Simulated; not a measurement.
# Pb4Yb2Li3GdBi2, PBE: a self-consistent calculation at fixed positions

Program: an electronic-structure code (development build), plane waves with its own PAW datasets. The cell is a stack of two films. It was generated, and needn't be a real material.

## Input

Lengths are in Å, energies in eV and positions fractional. Keys for the starting density, mixing and convergence are left out.

```yaml
crystal:
  lattice:
    - [4.070075, 0.009236, -0.002671]
    - [0.899249, -7.33151, 0.042848]
    - [-0.006181, -0.055833, 9.393835]
  atoms:
    - { symbol: Pb, position: [0.381531, 0.73086, 0.122308] }
    - { symbol: Pb, position: [0.861281, 0.73969, 0.367212] }
    - { symbol: Pb, position: [0.577998, 0.317848, 0.373403] }
    - { symbol: Pb, position: [0.653026, 0.145467, 0.09815] }
    - { symbol: Yb, position: [0.009153, 0.436494, 0.179098] }
    - { symbol: Yb, position: [0.227207, 0.005899, 0.290725] }
    - { symbol: Li, position: [0.905915, 0.263682, 0.618773] }
    - { symbol: Li, position: [0.403396, 0.965167, 0.752439] }
    - { symbol: Li, position: [0.905311, 0.121155, 0.897808] }
    - { symbol: Gd, position: [0.915084, 0.614741, 0.894336] }
    - { symbol: Bi, position: [0.91054, 0.874, 0.615091] }
    - { symbol: Bi, position: [0.405713, 0.371082, 0.759529] }
kpoints:
  mp_grid: { grid: [5, 3, 2], shift: [0.5, 0.0, 0.0] }
magnetization:
  spin_polarized: false
scf:
  occupations: { method: fermi_dirac }
  lower_state_search: "off"
hamiltonian:
  pseudopotentials: { kind: paw }
  xc: pbe
basis:
  ecutwfc: 420
```

## Result

- Free energy: -109943.9153 eV per cell, -9161.9929 eV per atom (its zero depends on the PAW datasets)
- Energy extrapolated to zero smearing: -109943.3999 eV per cell
- Valence electrons: 161
- k-points at the start of the run: 16
- Spin: not polarised

Electrons near each atom are the smooth valence density's integral over a sphere (radii in Å: Pb 1.40, Yb 1.40, Li 1.40, Gd 1.40, Bi 1.40). The spheres may overlap, only waves up to 11 Å⁻¹ are summed, and the values aren't ionic charges.

| Atom | Electrons |
|---|---|
| Pb 1 | 12.37 |
| Pb 2 | 12.38 |
| Pb 3 | 12.26 |
| Pb 4 | 12.37 |
| Yb 5 | 22.41 |
| Yb 6 | 22.44 |
| Li 7 | 2.98 |
| Li 8 | 2.95 |
| Li 9 | 3.17 |
| Gd 10 | 16.00 |
| Bi 11 | 13.12 |
| Bi 12 | 13.06 |

Long-wave Fourier components of the smooth valence density, as its integral over the cell times exp(-iG·r), in electrons:

| h k l | d, Å | Re | Im |
|---|---|---|---|
| 0 0 1 | 9.393 | 10.0 | -38.3 |
| 0 1 0 | 7.333 | -5.78 | 0.59 |
| 0 1 1 | 5.814 | -24.9 | -10.2 |
| 0 1 -1 | 5.747 | -14.2 | 6.67 |
| 0 0 2 | 4.697 | -35.5 | -1.73 |
| 1 0 0 | 4.041 | 19.9 | 0.88 |
| 0 1 2 | 3.977 | -4.19 | 9.64 |
| 0 1 -2 | 3.934 | 4.93 | 13.2 |
| 1 1 0 | 3.733 | -12.5 | 6.93 |
| 1 0 -1 | 3.716 | 14.2 | 4.57 |
| 1 0 1 | 3.708 | -10.8 | -6.69 |
| 0 2 0 | 3.667 | 5.99 | 12.6 |
| 1 1 1 | 3.473 | -38.2 | -2.16 |
| 1 1 -1 | 3.465 | 16.9 | -9.63 |

This state isn't known to be the ground state.
